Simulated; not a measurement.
# Mg2Sb2SrZn, HSE06: a self-consistent calculation at fixed positions

Program: an electronic-structure code (development build), plane waves with its own PAW datasets. The cell is a crystal's, with a point defect. It was generated, and needn't be a real material.

## Input

Lengths are in Å, energies in eV and positions fractional. Keys for the starting density, mixing and convergence are left out.

```yaml
crystal:
  lattice:
    - [5.040694, -0.004957, 0.004704]
    - [-2.52464, 4.320914, -0.009378]
    - [0.007837, -0.013515, 8.379726]
  atoms:
    - { symbol: Mg, position: [0.354684, 0.676746, 0.631276] }
    - { symbol: Mg, position: [0.665211, 0.344668, 0.364898] }
    - { symbol: Sb, position: [0.333573, 0.664305, 0.26339] }
    - { symbol: Sb, position: [0.663789, 0.323886, 0.741026] }
    - { symbol: Sr, position: [0.991768, 0.999248, 0.990086] }
    - { symbol: Zn, position: [0.877519, 0.929201, 0.433421] }
kpoints:
  mp_grid: { grid: [3, 3, 1], shift: [0, 0, 0] }
magnetization:
  spin_polarized: false
scf:
  occupations: { method: fermi_dirac }
hamiltonian:
  pseudopotentials: { kind: paw }
  xc: hse06
basis:
  ecutwfc: 420
```

## Result

The hybrid ran on the mesh above. Its free energy and density were then corrected to a 4×4×2 mesh, by adding the change that a PBE run showed between the two meshes.

- Free energy: -23694.0250 eV per cell, -3949.0042 eV per atom (its zero depends on the PAW datasets)
- Valence electrons: 72
- k-points at the start of the run: 5
- Spin: not polarised

Electrons near each atom are the smooth valence density's integral over a sphere (radii in Å: Mg 1.40, Sb 1.40, Sr 1.40, Zn 1.40). The spheres may overlap, only waves up to 11 Å⁻¹ are summed, and the values aren't ionic charges.

| Atom | Electrons |
|---|---|
| Mg 1 | 8.74 |
| Mg 2 | 8.83 |
| Sb 3 | 13.13 |
| Sb 4 | 13.13 |
| Sr 5 | 7.92 |
| Zn 6 | 11.12 |

Long-wave Fourier components of the smooth valence density, as its integral over the cell times exp(-iG·r), in electrons:

| h k l | d, Å | Re | Im |
|---|---|---|---|
| 0 0 1 | 8.380 | -16.2 | -4.18 |
| 1 -1 0 | 4.357 | -2.86 | 3.72 |
| 1 0 0 | 4.350 | -7.14 | 7.78 |
| 0 1 0 | 4.318 | -3.74 | 4.40 |
| 0 0 2 | 4.190 | -11.1 | 8.64 |
| 1 -1 1 | 3.871 | 12.0 | -6.70 |
| 1 -1 -1 | 3.861 | -6.34 | 0.97 |
| 1 0 -1 | 3.861 | 12.3 | -2.63 |
| 1 0 1 | 3.861 | 0.00 | -8.84 |
| 0 1 -1 | 3.844 | -6.50 | -2.76 |
| 0 1 1 | 3.834 | 14.2 | -6.10 |
| 1 -1 2 | 3.025 | 28.1 | 8.54 |
| 1 0 -2 | 3.018 | 32.3 | -1.73 |
| 1 0 2 | 3.018 | 4.59 | 9.47 |

This state isn't known to be the ground state.
